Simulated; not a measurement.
# InBi, PBEsol: a self-consistent calculation at fixed positions

Program: an electronic-structure code (development build), plane waves with its own PAW datasets. The cell is a known structure type with other elements put in, at an estimated volume, with no exact symmetry. It was generated, and needn't be a real material.

## Input

Lengths are in Å, energies in eV and positions fractional. Keys for the starting density, mixing and convergence are left out.

```yaml
crystal:
  lattice:
    - [0.03305404, 3.43069172, 3.42982054]
    - [3.45550152, 0.03423049, 3.42864511]
    - [3.44366913, 3.41768389, 0.04606289]
  atoms:
    - { symbol: In, position: [0.249857, 0.279885, 0.237184] }
    - { symbol: Bi, position: [0.997989, 0.978704, 0.004865] }
kpoints:
  mp_grid: { grid: [5, 5, 5], shift: [0.5, 0.0, 0.0] }
magnetization:
  spin_polarized: false
scf:
  occupations: { method: fermi_dirac }
  lower_state_search: "off"
hamiltonian:
  pseudopotentials: { kind: paw }
  xc: pbesol
basis:
  ecutwfc: 420
```

## Result

- Free energy: -17767.1498 eV per cell, -8883.5749 eV per atom (its zero depends on the PAW datasets)
- Energy extrapolated to zero smearing: -17767.1453 eV per cell
- Valence electrons: 28
- k-points at the start of the run: 63
- Spin: not polarised

Electrons near each atom are the smooth valence density's integral over a sphere (radii in Å: In 1.40, Bi 1.40). The spheres may overlap, only waves up to 11 Å⁻¹ are summed, and the values aren't ionic charges.

| Atom | Electrons |
|---|---|
| In 1 | 11.43 |
| Bi 2 | 12.90 |

Long-wave Fourier components of the smooth valence density, as its integral over the cell times exp(-iG·r), in electrons:

| h k l | d, Å | Re | Im |
|---|---|---|---|
| 1 1 1 | 3.987 | 11.1 | 10.4 |
| 1 0 0 | 3.937 | 10.1 | -9.06 |
| 0 1 0 | 3.934 | 8.30 | -7.67 |
| 0 0 1 | 3.916 | 10.8 | -9.42 |
| 0 1 1 | 3.433 | 0.63 | 1.83 |
| 1 0 1 | 3.407 | 0.64 | -0.84 |
| 1 1 0 | 3.406 | 0.66 | 2.84 |
| 1 2 1 | 2.434 | 11.7 | -0.31 |
| 1 1 2 | 2.425 | 12.1 | 0.34 |
| 2 1 1 | 2.425 | 12.0 | 0.12 |
| 1 -1 0 | 2.411 | 11.8 | 0.42 |
| 1 0 -1 | 2.402 | 11.9 | -0.23 |
| 0 1 -1 | 2.392 | 11.5 | -0.64 |
| 1 2 2 | 2.081 | 3.44 | -3.85 |

This state isn't known to be the ground state.
